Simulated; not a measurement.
# Bi4Br4S4, r2SCAN: a self-consistent calculation at fixed positions

Program: an electronic-structure code (development build), plane waves with its own PAW datasets. The cell is a known structure type with other elements put in, then strained and with its atoms displaced. It was generated, and needn't be a real material.

## Input

Lengths are in Å, energies in eV and positions fractional. Keys for the starting density, mixing and convergence are left out.

```yaml
crystal:
  lattice:
    - [8.410598, -0.013397, -0.080432]
    - [-0.006501, 3.992755, 0.021694]
    - [-0.097795, 0.054352, 10.305774]
  atoms:
    - { symbol: Bi, position: [0.864231, 0.27845, 0.371107] }
    - { symbol: Bi, position: [0.62214, 0.74965, 0.8687] }
    - { symbol: Bi, position: [0.371355, 0.218558, 0.127723] }
    - { symbol: Bi, position: [0.124389, 0.739136, 0.63228] }
    - { symbol: Br, position: [0.00107, 0.766275, 0.178378] }
    - { symbol: Br, position: [0.484512, 0.267733, 0.663422] }
    - { symbol: Br, position: [0.497167, 0.724471, 0.331791] }
    - { symbol: Br, position: [0.981717, 0.193319, 0.833662] }
    - { symbol: S, position: [0.168614, 0.256102, 0.454315] }
    - { symbol: S, position: [0.351957, 0.773513, 0.940745] }
    - { symbol: S, position: [0.669934, 0.249635, 0.043008] }
    - { symbol: S, position: [0.821416, 0.768731, 0.555192] }
kpoints:
  mp_grid: { grid: [2, 5, 2], shift: [0.5, 0.0, 0.5] }
magnetization:
  spin_polarized: false
scf:
  occupations: { method: cold, width: 0.1541 }
  lower_state_search: "off"
hamiltonian:
  pseudopotentials: { kind: paw }
  xc: r2scan
basis:
  ecutwfc: 500
```

## Result

- Free energy: -64445.9789 eV per cell, -5370.4982 eV per atom (its zero depends on the PAW datasets)
- Energy extrapolated to zero smearing: -64445.9789 eV per cell
- Valence electrons: 112
- k-points at the start of the run: 10
- Spin: not polarised

Electrons near each atom are the smooth valence density's integral over a sphere (radii in Å: Bi 1.40, Br 1.40, S 1.32). The spheres may overlap, only waves up to 11 Å⁻¹ are summed, and the values aren't ionic charges.

| Atom | Electrons |
|---|---|
| Bi 1 | 12.57 |
| Bi 2 | 12.70 |
| Bi 3 | 12.57 |
| Bi 4 | 12.58 |
| Br 5 | 6.05 |
| Br 6 | 6.05 |
| Br 7 | 6.03 |
| Br 8 | 6.05 |
| S 9 | 5.24 |
| S 10 | 5.38 |
| S 11 | 5.27 |
| S 12 | 5.23 |

Long-wave Fourier components of the smooth valence density, as its integral over the cell times exp(-iG·r), in electrons:

| h k l | d, Å | Re | Im |
|---|---|---|---|
| 0 0 1 | 10.304 | -0.36 | 0.99 |
| 1 0 0 | 8.409 | -1.40 | 0.81 |
| 1 0 -1 | 6.577 | -22.3 | 0.51 |
| 1 0 1 | 6.455 | -22.0 | -0.18 |
| 0 0 2 | 5.152 | 0.70 | 0.62 |
| 1 0 -2 | 4.431 | 21.4 | 1.47 |
| 1 0 2 | 4.356 | -23.8 | -0.50 |
| 2 0 0 | 4.205 | 8.73 | 2.05 |
| 0 1 0 | 3.993 | 1.11 | 0.49 |
| 2 0 -1 | 3.919 | -21.5 | -0.52 |
| 2 0 1 | 3.867 | 24.5 | 1.72 |
| 0 1 1 | 3.736 | -13.6 | 0.74 |
| 0 1 -1 | 3.710 | 22.6 | -0.83 |
| 1 -1 0 | 3.611 | -0.38 | -1.68 |

This state isn't known to be the ground state.
